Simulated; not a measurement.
# Pd3Tl3Dy3, PBE: a self-consistent calculation at fixed positions

Program: an electronic-structure code (development build), plane waves with its own PAW datasets. The cell matches entry 1524359 of the Crystallography Open Database, at 1.033 times its volume per atom.

## Input

Lengths are in Å, energies in eV and positions fractional. Keys for the starting density, mixing and convergence are left out.

```yaml
crystal:
  lattice:
    - [7.804292, 0.0, 0.0]
    - [-3.902146, 6.758719, 0.0]
    - [0.0, 0.0, 3.770727]
  atoms:
    - { symbol: Pd, position: [0.0, 0.0, 0.5] }
    - { symbol: Pd, position: [0.3333, 0.6667, 0.0] }
    - { symbol: Pd, position: [0.6667, 0.3333, 0.0] }
    - { symbol: Tl, position: [0.245, 0.0, 0.0] }
    - { symbol: Tl, position: [0.755, 0.755, 0.0] }
    - { symbol: Tl, position: [0.0, 0.245, 0.0] }
    - { symbol: Dy, position: [0.585, 0.0, 0.5] }
    - { symbol: Dy, position: [0.415, 0.415, 0.5] }
    - { symbol: Dy, position: [0.0, 0.585, 0.5] }
kpoints:
  mp_grid: { grid: [3, 3, 5], shift: [0.0, 0.0, 0.5] }
magnetization:
  spin_polarized: false
scf:
  occupations: { method: fermi_dirac }
  lower_state_search: "off"
hamiltonian:
  pseudopotentials: { kind: paw }
  xc: pbe
basis:
  ecutwfc: 420
```

## Result

- Free energy: -87061.7976 eV per cell, -9673.5331 eV per atom (its zero depends on the PAW datasets)
- Energy extrapolated to zero smearing: -87060.6074 eV per cell
- Valence electrons: 153
- k-points at the start of the run: 12
- Spin: not polarised

Electrons near each atom are the smooth valence density's integral over a sphere (radii in Å: Pd 1.40, Tl 1.40, Dy 1.40). The spheres may overlap, only waves up to 11 Å⁻¹ are summed, and the values aren't ionic charges.

| Atom | Electrons |
|---|---|
| Pd 1 | 17.54 |
| Pd 2 | 17.31 |
| Pd 3 | 17.31 |
| Tl 4 | 11.46 |
| Tl 5 | 11.46 |
| Tl 6 | 11.46 |
| Dy 7 | 17.89 |
| Dy 8 | 17.90 |
| Dy 9 | 17.89 |

Long-wave Fourier components of the smooth valence density, as its integral over the cell times exp(-iG·r), in electrons:

| h k l | d, Å | Re | Im |
|---|---|---|---|
| 1 0 0 | 6.759 | -0.92 | 0.00 |
| 0 1 0 | 6.759 | -0.92 | 0.00 |
| 1 -1 0 | 6.759 | -0.94 | 0.00 |
| 1 1 0 | 3.902 | 14.9 | 11.1 |
| 1 -2 0 | 3.902 | 14.9 | 11.1 |
| 2 -1 0 | 3.902 | 14.9 | -11.1 |
| 0 0 1 | 3.771 | -4.48 | 0.00 |
| 2 0 0 | 3.379 | 19.1 | 0.00 |
| 0 2 0 | 3.379 | 19.1 | 0.00 |
| 2 -2 0 | 3.379 | 19.1 | 0.00 |
| 1 0 1 | 3.293 | -7.27 | 0.00 |
| 1 0 -1 | 3.293 | -7.27 | 0.00 |
| 0 1 1 | 3.293 | -7.27 | 0.00 |
| 0 1 -1 | 3.293 | -7.27 | 0.00 |

This state isn't known to be the ground state.
